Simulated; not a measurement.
# Rb4Si2Sn4, PBE: a self-consistent calculation at fixed positions

Program: an electronic-structure code (development build), plane waves with its own PAW datasets. The cell is a known structure type with other elements put in, then strained and with its atoms displaced. It was generated, and needn't be a real material.

## Input

Lengths are in Å, energies in eV and positions fractional. Keys for the starting density, mixing and convergence are left out.

```yaml
crystal:
  lattice:
    - [0.063614, 0.040221, 6.826711]
    - [6.849312, -3.534439, 3.455788]
    - [6.835792, 3.62835, -3.327735]
  atoms:
    - { symbol: Rb, position: [0.32585, 0.014189, 0.705784] }
    - { symbol: Rb, position: [0.642795, 0.003252, 0.299295] }
    - { symbol: Rb, position: [0.15255, 0.672561, 0.052889] }
    - { symbol: Rb, position: [0.879751, 0.25375, 0.997365] }
    - { symbol: Si, position: [0.279246, 0.497632, 0.496892] }
    - { symbol: Si, position: [0.734878, 0.444459, 0.478114] }
    - { symbol: Sn, position: [0.360842, 0.742951, 0.479022] }
    - { symbol: Sn, position: [0.682358, 0.208727, 0.596949] }
    - { symbol: Sn, position: [0.154273, 0.461076, 0.756812] }
    - { symbol: Sn, position: [0.784854, 0.585471, 0.205498] }
kpoints:
  mp_grid: { grid: [4, 3, 3], shift: [0.5, 0.0, 0.5] }
magnetization:
  spin_polarized: false
scf:
  occupations: { method: fermi_dirac }
  lower_state_search: "off"
hamiltonian:
  pseudopotentials: { kind: paw }
  xc: pbe
basis:
  ecutwfc: 420
```

## Result

- Free energy: -38434.7849 eV per cell, -3843.4785 eV per atom (its zero depends on the PAW datasets)
- Energy extrapolated to zero smearing: -38434.6982 eV per cell
- Valence electrons: 100
- k-points at the start of the run: 18
- Spin: not polarised

Electrons near each atom are the smooth valence density's integral over a sphere (radii in Å: Rb 1.40, Si 1.40, Sn 1.40). The spheres may overlap, only waves up to 11 Å⁻¹ are summed, and the values aren't ionic charges.

| Atom | Electrons |
|---|---|
| Rb 1 | 7.50 |
| Rb 2 | 7.48 |
| Rb 3 | 7.52 |
| Rb 4 | 7.49 |
| Si 5 | 3.62 |
| Si 6 | 3.67 |
| Sn 7 | 12.41 |
| Sn 8 | 12.71 |
| Sn 9 | 12.22 |
| Sn 10 | 12.31 |

Long-wave Fourier components of the smooth valence density, as its integral over the cell times exp(-iG·r), in electrons:

| h k l | d, Å | Re | Im |
|---|---|---|---|
| 0 1 1 | 6.841 | 13.0 | 1.13 |
| 0 0 1 | 6.409 | -14.5 | 3.25 |
| 0 1 0 | 6.338 | -14.7 | 1.00 |
| 1 1 0 | 6.154 | 3.26 | 0.47 |
| 1 0 -1 | 6.063 | 1.45 | 0.04 |
| 1 0 0 | 4.983 | -2.34 | 1.82 |
| 1 1 -1 | 4.926 | -2.32 | -2.80 |
| 1 1 1 | 4.073 | -18.0 | 1.39 |
| 1 2 0 | 4.005 | 14.3 | -3.76 |
| 1 0 -2 | 3.990 | -12.3 | -2.50 |
| 1 -1 -1 | 3.985 | 17.1 | 3.76 |
| 0 1 2 | 3.877 | -3.02 | 4.94 |
| 0 2 1 | 3.830 | -6.95 | -1.02 |
| 1 2 1 | 3.825 | 4.98 | -0.63 |

This state isn't known to be the ground state.
